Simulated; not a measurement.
# Cs4Si2As4, a composed functional: a self-consistent calculation at fixed positions

Program: an electronic-structure code (development build), plane waves with its own PAW datasets. The cell is strained, with displaced atoms. It was generated, and needn't be a real material.

## Input

Lengths are in Å, energies in eV and positions fractional. Keys for the starting density, mixing and convergence are left out.

```yaml
crystal:
  lattice:
    - [-0.003147, 0.006915, 6.396268]
    - [7.188352, -3.754782, 3.190522]
    - [7.21697, 3.803312, -3.197592]
  atoms:
    - { symbol: Cs, position: [0.320614, 0.013822, 0.685918] }
    - { symbol: Cs, position: [0.672701, 0.948637, 0.346145] }
    - { symbol: Cs, position: [0.194868, 0.671704, 0.077188] }
    - { symbol: Cs, position: [0.865471, 0.286508, 0.001063] }
    - { symbol: Si, position: [0.187854, 0.529038, 0.50349] }
    - { symbol: Si, position: [0.794178, 0.494581, 0.478379] }
    - { symbol: As, position: [0.398176, 0.722032, 0.444617] }
    - { symbol: As, position: [0.677373, 0.263853, 0.566488] }
    - { symbol: As, position: [0.140927, 0.440141, 0.713812] }
    - { symbol: As, position: [0.873136, 0.562345, 0.282885] }
kpoints:
  mp_grid: { grid: [4, 3, 3], shift: [0.0, 0.0, 0.0] }
magnetization:
  spin_polarized: false
scf:
  occupations: { method: cold, width: 0.0171 }
  lower_state_search: "off"
hamiltonian:
  pseudopotentials: { kind: paw }
  xc: { exchange: { rpbe: 0.24, pbe: 0.76 }, correlation: pbe }
basis:
  ecutwfc: 420
```

## Result

- Free energy: -43394.0180 eV per cell, -4339.4018 eV per atom (its zero depends on the PAW datasets)
- Energy extrapolated to zero smearing: -43394.0180 eV per cell
- Valence electrons: 104
- k-points at the start of the run: 19
- Spin: not polarised

Electrons near each atom are the smooth valence density's integral over a sphere (radii in Å: Cs 1.40, Si 1.40, As 1.40). The spheres may overlap, only waves up to 11 Å⁻¹ are summed, and the values aren't ionic charges.

| Atom | Electrons |
|---|---|
| Cs 1 | 6.70 |
| Cs 2 | 6.73 |
| Cs 3 | 6.73 |
| Cs 4 | 6.69 |
| Si 5 | 4.46 |
| Si 6 | 4.55 |
| As 7 | 14.14 |
| As 8 | 14.07 |
| As 9 | 14.79 |
| As 10 | 14.89 |

Long-wave Fourier components of the smooth valence density, as its integral over the cell times exp(-iG·r), in electrons:

| h k l | d, Å | Re | Im |
|---|---|---|---|
| 0 1 1 | 7.202 | 29.9 | 0.23 |
| 0 0 1 | 6.716 | -31.4 | -2.11 |
| 0 1 0 | 6.679 | -26.6 | 1.45 |
| 1 0 -1 | 5.848 | -0.57 | -3.93 |
| 1 1 0 | 5.844 | -2.80 | -4.66 |
| 1 0 0 | 4.890 | 3.37 | 1.99 |
| 1 1 -1 | 4.879 | 3.02 | 1.08 |
| 0 1 2 | 4.066 | -11.5 | 0.72 |
| 1 1 1 | 4.052 | -11.6 | 3.70 |
| 1 0 -2 | 4.049 | -11.7 | 8.78 |
| 0 2 1 | 4.042 | -13.6 | 1.19 |
| 1 -1 -1 | 4.039 | 18.6 | -2.49 |
| 1 2 0 | 4.030 | 18.4 | -5.55 |
| 1 -1 -2 | 3.842 | -2.30 | -0.26 |

This state isn't known to be the ground state.
